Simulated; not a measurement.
# Sb4Ca2Ga8, a composed functional: a self-consistent calculation at fixed positions

Program: an electronic-structure code (development build), plane waves with its own PAW datasets. The cell is a known structure type with other elements put in, at an estimated volume. It was generated, and needn't be a real material.

## Input

Lengths are in Å, energies in eV and positions fractional. Keys for the starting density, mixing and convergence are left out.

```yaml
crystal:
  lattice:
    - [3.598134, 0.0, 0.0]
    - [1.799067, -5.962807, 0.0]
    - [0.0, 0.0, -11.338097]
  atoms:
    - { symbol: Sb, position: [0.3652, 0.2696, 0.9275] }
    - { symbol: Sb, position: [0.6348, 0.7304, 0.4275] }
    - { symbol: Sb, position: [0.6348, 0.7304, 0.0725] }
    - { symbol: Sb, position: [0.3652, 0.2696, 0.5725] }
    - { symbol: Ca, position: [0.1076, 0.7848, 0.75] }
    - { symbol: Ca, position: [0.8924, 0.2152, 0.25] }
    - { symbol: Ga, position: [0.287, 0.426, 0.372] }
    - { symbol: Ga, position: [0.713, 0.574, 0.872] }
    - { symbol: Ga, position: [0.713, 0.574, 0.628] }
    - { symbol: Ga, position: [0.287, 0.426, 0.128] }
    - { symbol: Ga, position: [0.0, 0.0, 0.0] }
    - { symbol: Ga, position: [0.0, 0.0, 0.5] }
    - { symbol: Ga, position: [0.461, 0.078, 0.75] }
    - { symbol: Ga, position: [0.539, 0.922, 0.25] }
kpoints:
  mp_grid: { grid: [5, 3, 2], shift: [0.5, 0.5, 0.5] }
magnetization:
  spin_polarized: false
scf:
  occupations: { method: fermi_dirac, width: 0.0278 }
  lower_state_search: "off"
hamiltonian:
  pseudopotentials: { kind: paw }
  xc:
    exchange: { pbe: { weight: 1.0, kappa: 0.867, mu: 0.1927 } }
    correlation: { pbe: { weight: 1.0, beta: 0.0334 } }
basis:
  ecutwfc: 420
```

## Result

- Free energy: -59789.1388 eV per cell, -4270.6528 eV per atom (its zero depends on the PAW datasets)
- Energy extrapolated to zero smearing: -59789.1329 eV per cell
- Valence electrons: 184
- k-points at the start of the run: 8
- Spin: not polarised

Electrons near each atom are the smooth valence density's integral over a sphere (radii in Å: Sb 1.40, Ca 1.40, Ga 1.40). The spheres may overlap, only waves up to 11 Å⁻¹ are summed, and the values aren't ionic charges.

| Atom | Electrons |
|---|---|
| Sb 1 | 13.66 |
| Sb 2 | 13.66 |
| Sb 3 | 13.66 |
| Sb 4 | 13.66 |
| Ca 5 | 9.13 |
| Ca 6 | 9.13 |
| Ga 7 | 12.43 |
| Ga 8 | 12.43 |
| Ga 9 | 12.43 |
| Ga 10 | 12.43 |
| Ga 11 | 12.40 |
| Ga 12 | 12.40 |
| Ga 13 | 12.70 |
| Ga 14 | 12.70 |

Long-wave Fourier components of the smooth valence density, as its integral over the cell times exp(-iG·r), in electrons:

| h k l | d, Å | Re | Im |
|---|---|---|---|
| 0 1 0 | 5.963 | -0.37 | 0.00 |
| 0 0 2 | 5.669 | 12.6 | 0.00 |
| 0 1 1 | 5.277 | 1.83 | 0.00 |
| 0 1 -1 | 5.277 | -1.83 | 0.00 |
| 0 1 2 | 4.109 | -2.58 | 0.00 |
| 0 1 -2 | 4.109 | -2.58 | 0.00 |
| 1 0 0 | 3.445 | -25.0 | 0.00 |
| 1 1 0 | 3.445 | -25.0 | 0.00 |
| 1 0 1 | 3.296 | -2.05 | 0.00 |
| 1 0 -1 | 3.296 | 2.05 | 0.00 |
| 1 1 1 | 3.296 | 2.05 | 0.00 |
| 1 1 -1 | 3.296 | -2.05 | 0.00 |
| 0 1 3 | 3.192 | 28.1 | 0.00 |
| 0 1 -3 | 3.192 | -28.1 | 0.00 |

This state isn't known to be the ground state.
